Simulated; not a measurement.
# P2Ni2Eu, a composed functional: a self-consistent calculation at fixed positions

Program: an electronic-structure code (development build), plane waves with its own PAW datasets. The cell matches entry 1527591 of the Crystallography Open Database, at 1.020 times its volume per atom.

## Input

Lengths are in Å, energies in eV and positions fractional. Keys for the starting density, mixing and convergence are left out.

```yaml
crystal:
  lattice:
    - [0.0, 3.964172, 0.0]
    - [3.964172, 0.0, 0.0]
    - [1.982086, 1.982086, -4.765965]
  atoms:
    - { symbol: P, position: [0.3748, 0.3748, 0.2504] }
    - { symbol: P, position: [0.6252, 0.6252, 0.7496] }
    - { symbol: Ni, position: [0.75, 0.25, 0.5] }
    - { symbol: Ni, position: [0.25, 0.75, 0.5] }
    - { symbol: Eu, position: [0.0, 0.0, 0.0] }
kpoints:
  mp_grid: { grid: [5, 5, 4], shift: [0.5, 0.5, 0.5] }
magnetization:
  spin_polarized: false
scf:
  occupations: { method: cold, width: 0.0164 }
  lower_state_search: "off"
hamiltonian:
  pseudopotentials: { kind: paw }
  xc: { exchange: { b88: 0.89, rpbe: 0.11 }, correlation: vwn5 }
basis:
  ecutwfc: 420
```

## Result

- Free energy: -22169.1325 eV per cell, -4433.8265 eV per atom (its zero depends on the PAW datasets)
- Energy extrapolated to zero smearing: -22169.1325 eV per cell
- Valence electrons: 63
- k-points at the start of the run: 30
- Spin: not polarised

Electrons near each atom are the smooth valence density's integral over a sphere (radii in Å: P 1.39, Ni 1.38, Eu 1.40). The spheres may overlap, only waves up to 11 Å⁻¹ are summed, and the values aren't ionic charges.

| Atom | Electrons |
|---|---|
| P 1 | 4.91 |
| P 2 | 4.91 |
| Ni 3 | 17.99 |
| Ni 4 | 17.99 |
| Eu 5 | 14.87 |

Long-wave Fourier components of the smooth valence density, as its integral over the cell times exp(-iG·r), in electrons:

| h k l | d, Å | Re | Im |
|---|---|---|---|
| 0 0 1 | 4.766 | -18.9 | 0.00 |
| 0 1 0 | 3.660 | 7.69 | 0.00 |
| 0 1 1 | 3.660 | 7.69 | 0.00 |
| 1 0 0 | 3.660 | 7.69 | 0.00 |
| 1 0 1 | 3.660 | 7.69 | 0.00 |
| 1 1 1 | 2.803 | -14.4 | 0.00 |
| 1 -1 0 | 2.803 | -14.4 | 0.00 |
| 0 1 2 | 2.479 | 9.49 | 0.00 |
| 0 1 -1 | 2.479 | 9.49 | 0.00 |
| 1 0 2 | 2.479 | 9.49 | 0.00 |
| 1 0 -1 | 2.479 | 9.49 | 0.00 |
| 1 1 0 | 2.416 | 31.9 | 0.00 |
| 1 1 2 | 2.416 | 31.9 | 0.00 |
| 1 -1 1 | 2.416 | 31.9 | 0.00 |

A later search on this cell and these settings reached a state 21 meV per atom lower, so the state above isn't the ground state.
